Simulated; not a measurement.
# EuIn, a composed functional: a self-consistent calculation at fixed positions

Program: an electronic-structure code (development build), plane waves with its own PAW datasets. The cell is a known structure type with other elements put in, at an estimated volume. It was generated, and needn't be a real material.

## Input

Lengths are in Å, energies in eV and positions fractional. Keys for the starting density, mixing and convergence are left out.

```yaml
crystal:
  lattice:
    - [0.0, 3.210992, 3.210992]
    - [3.210992, 0.0, 3.210992]
    - [3.210992, 3.210992, 0.0]
  atoms:
    - { symbol: Eu, position: [0.5, 0.5, 0.5] }
    - { symbol: In, position: [0.0, 0.0, 0.0] }
kpoints:
  mp_grid: { grid: [5, 5, 5], shift: [0.0, 0.0, 0.0] }
magnetization:
  spin_polarized: false
scf:
  occupations: { method: fermi_dirac, width: 0.0448 }
  lower_state_search: standard
hamiltonian:
  pseudopotentials: { kind: paw }
  xc: { exchange: r2scan, correlation: pbe }
basis:
  ecutwfc: 500
```

## Result

- Free energy: -14383.2666 eV per cell, -7191.6333 eV per atom (its zero depends on the PAW datasets)
- Energy extrapolated to zero smearing: -14383.2415 eV per cell
- Valence electrons: 30
- k-points at the start of the run: 63 (the crystal's symmetry wasn't imposed)
- Spin: not polarised

Electrons near each atom are the smooth valence density's integral over a sphere (radii in Å: Eu 1.40, In 1.40). The spheres may overlap, only waves up to 11 Å⁻¹ are summed, and the values aren't ionic charges.

| Atom | Electrons |
|---|---|
| Eu 1 | 14.63 |
| In 2 | 11.50 |

Long-wave Fourier components of the smooth valence density, as its integral over the cell times exp(-iG·r), in electrons:

| h k l | d, Å | Re | Im |
|---|---|---|---|
| 0 0 1 | 3.708 | -2.33 | 0.00 |
| 0 1 0 | 3.708 | -2.35 | 0.00 |
| 1 0 0 | 3.708 | -2.33 | 0.00 |
| 1 1 1 | 3.708 | -2.33 | 0.00 |
| 0 1 1 | 3.211 | 18.0 | 0.00 |
| 1 0 1 | 3.211 | 18.0 | 0.00 |
| 1 1 0 | 3.211 | 18.0 | 0.00 |
| 0 1 -1 | 2.271 | 12.8 | 0.00 |
| 1 0 -1 | 2.271 | 12.8 | 0.00 |
| 1 1 2 | 2.271 | 12.8 | 0.00 |
| 1 2 1 | 2.271 | 12.8 | 0.00 |
| 1 -1 0 | 2.271 | 12.8 | 0.00 |
| 2 1 1 | 2.271 | 12.8 | 0.00 |
| 0 1 2 | 1.936 | -1.14 | 0.00 |

This state isn't known to be the ground state.
